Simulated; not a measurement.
# Cr2N2, a composed functional: a self-consistent calculation at fixed positions

Program: an electronic-structure code (development build), plane waves with its own PAW datasets. The cell matches entry 1010974 of the Crystallography Open Database, at 0.980 times its volume per atom.

## Input

Lengths are in Å, energies in eV and positions fractional. Keys for the starting density, mixing and convergence are left out.

```yaml
crystal:
  lattice:
    - [2.058345, 2.058345, 4.11669]
    - [-2.058345, 2.058345, 0.0]
    - [2.058345, 2.058345, 0.0]
  atoms:
    - { symbol: Cr, position: [0.0, 0.0, 0.0], spin: 3.0 }
    - { symbol: Cr, position: [0.5, 0.5, 0.0], spin: -3.0 }
    - { symbol: "N", position: [0.0, 0.5, 0.5], spin: 0.0 }
    - { symbol: "N", position: [0.5, 0.0, 0.5], spin: 0.0 }
kpoints:
  mp_grid: { grid: [5, 6, 7], shift: [0.5, 0.0, 0.5] }
magnetization:
  spin_polarized: true
scf:
  occupations: { method: fermi_dirac, width: 0.1322 }
hamiltonian:
  pseudopotentials: { kind: paw }
  xc: { exchange: r2scan, correlation: pbe }
basis:
  ecutwfc: 500
```

## Result

- Free energy: -7538.2133 eV per cell, -1884.5533 eV per atom (its zero depends on the PAW datasets)
- Energy extrapolated to zero smearing: -7538.2045 eV per cell
- Valence electrons: 38
- k-points at the start of the run: 72
- Spin: collinear
- Total spin moment of the cell: about 0.0 μB

Electrons near each atom are the smooth valence density's integral over a sphere (radii in Å: Cr 1.40, N 1.02). The spheres may overlap, only waves up to 11 Å⁻¹ are summed, and the values aren't ionic charges. The spin moments are the program's own, from other spheres that don't overlap.

| Atom | Electrons | Spin moment, μB |
|---|---|---|
| Cr 1 | 14.10 | 2.31 |
| Cr 2 | 14.10 | -2.31 |
| N 3 | 5.14 | 0.04 |
| N 4 | 5.14 | -0.04 |

Long-wave Fourier components of the smooth valence density, as its integral over the cell times exp(-iG·r), in electrons:

| h k l | d, Å | Re | Im |
|---|---|---|---|
| 0 0 1 | 2.377 | 10.2 | 0.00 |
| 1 1 0 | 2.377 | 10.2 | 0.00 |
| 1 -1 0 | 2.377 | 10.2 | 0.00 |
| 2 0 1 | 2.377 | 10.2 | 0.00 |
| 1 1 1 | 2.058 | 18.1 | 0.00 |
| 1 -1 1 | 2.058 | 18.1 | 0.00 |
| 2 0 0 | 2.058 | 18.1 | 0.00 |
| 0 2 0 | 1.456 | 10.4 | 0.00 |
| 1 1 -1 | 1.456 | 10.4 | 0.00 |
| 1 -1 -1 | 1.456 | 10.4 | 0.00 |
| 2 0 2 | 1.456 | 10.4 | 0.00 |
| 3 1 1 | 1.456 | 10.4 | 0.00 |
| 3 -1 1 | 1.456 | 10.4 | 0.00 |
| 0 2 1 | 1.241 | 5.15 | 0.00 |

This state isn't known to be the ground state.
